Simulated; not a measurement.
# K4PbPdCd2, a composed functional: a self-consistent calculation at fixed positions

Program: an electronic-structure code (development build), plane waves with its own PAW datasets. The cell is a crystal's, with a point defect. It was generated, and needn't be a real material.

## Input

Lengths are in Å, energies in eV and positions fractional. Keys for the starting density, mixing and convergence are left out.

```yaml
crystal:
  lattice:
    - [-6.414511, -0.056997, -0.092285]
    - [0.040314, -4.025047, 5.245306]
    - [0.116233, 4.032422, 5.251097]
  atoms:
    - { symbol: K, position: [0.693514, 0.311914, 0.988959] }
    - { symbol: K, position: [0.204894, 0.040955, 0.339275] }
    - { symbol: K, position: [0.764816, 0.918664, 0.707738] }
    - { symbol: K, position: [0.25197, 0.669656, 0.914822] }
    - { symbol: Pb, position: [0.731404, 0.809762, 0.178692] }
    - { symbol: Pd, position: [0.250628, 0.201956, 0.784881] }
    - { symbol: Cd, position: [0.961773, 0.534397, 0.51151] }
    - { symbol: Cd, position: [0.543844, 0.484481, 0.452436] }
kpoints:
  mp_grid: { grid: [2, 2, 2], shift: [0, 0, 0] }
magnetization:
  spin_polarized: false
scf:
  occupations: { method: fermi_dirac }
hamiltonian:
  pseudopotentials: { kind: paw }
  xc: { preset: r2scan0, exx: 0.098 }
basis:
  ecutwfc: 500
```

## Result

The hybrid ran on the mesh above. Its free energy and density were then corrected to a 3×3×3 mesh, by adding the change that an r2SCAN run showed between the two meshes.

- Free energy: -41610.6361 eV per cell, -5201.3295 eV per atom (its zero depends on the PAW datasets)
- Valence electrons: 108
- k-points at the start of the run: 8
- Spin: not polarised

Electrons near each atom are the smooth valence density's integral over a sphere (radii in Å: K 1.40, Pb 1.40, Pd 1.40, Cd 1.40). The spheres may overlap, only waves up to 11 Å⁻¹ are summed, and the values aren't ionic charges.

| Atom | Electrons |
|---|---|
| K 1 | 7.86 |
| K 2 | 7.83 |
| K 3 | 7.88 |
| K 4 | 7.84 |
| Pb 5 | 12.17 |
| Pd 6 | 17.12 |
| Cd 7 | 18.74 |
| Cd 8 | 18.75 |

Long-wave Fourier components of the smooth valence density, as its integral over the cell times exp(-iG·r), in electrons:

| h k l | d, Å | Re | Im |
|---|---|---|---|
| 1 0 0 | 6.412 | -1.22 | 4.64 |
| 0 0 1 | 6.393 | -18.5 | 6.39 |
| 0 1 0 | 6.387 | -19.0 | -0.93 |
| 0 1 1 | 5.247 | 41.2 | 0.94 |
| 1 0 -1 | 4.602 | -21.2 | -10.6 |
| 1 -1 0 | 4.532 | 20.5 | -14.3 |
| 1 1 0 | 4.518 | -14.7 | -2.62 |
| 1 0 1 | 4.456 | 11.3 | 0.96 |
| 1 -1 -1 | 4.120 | -1.51 | 15.9 |
| 0 1 -1 | 4.028 | 9.16 | -4.70 |
| 1 1 1 | 4.003 | -1.35 | -2.62 |
| 1 1 -1 | 3.439 | 11.1 | 16.0 |
| 1 -1 1 | 3.383 | -8.00 | 10.4 |
| 0 1 2 | 3.210 | -28.6 | -3.16 |

This state isn't known to be the ground state.
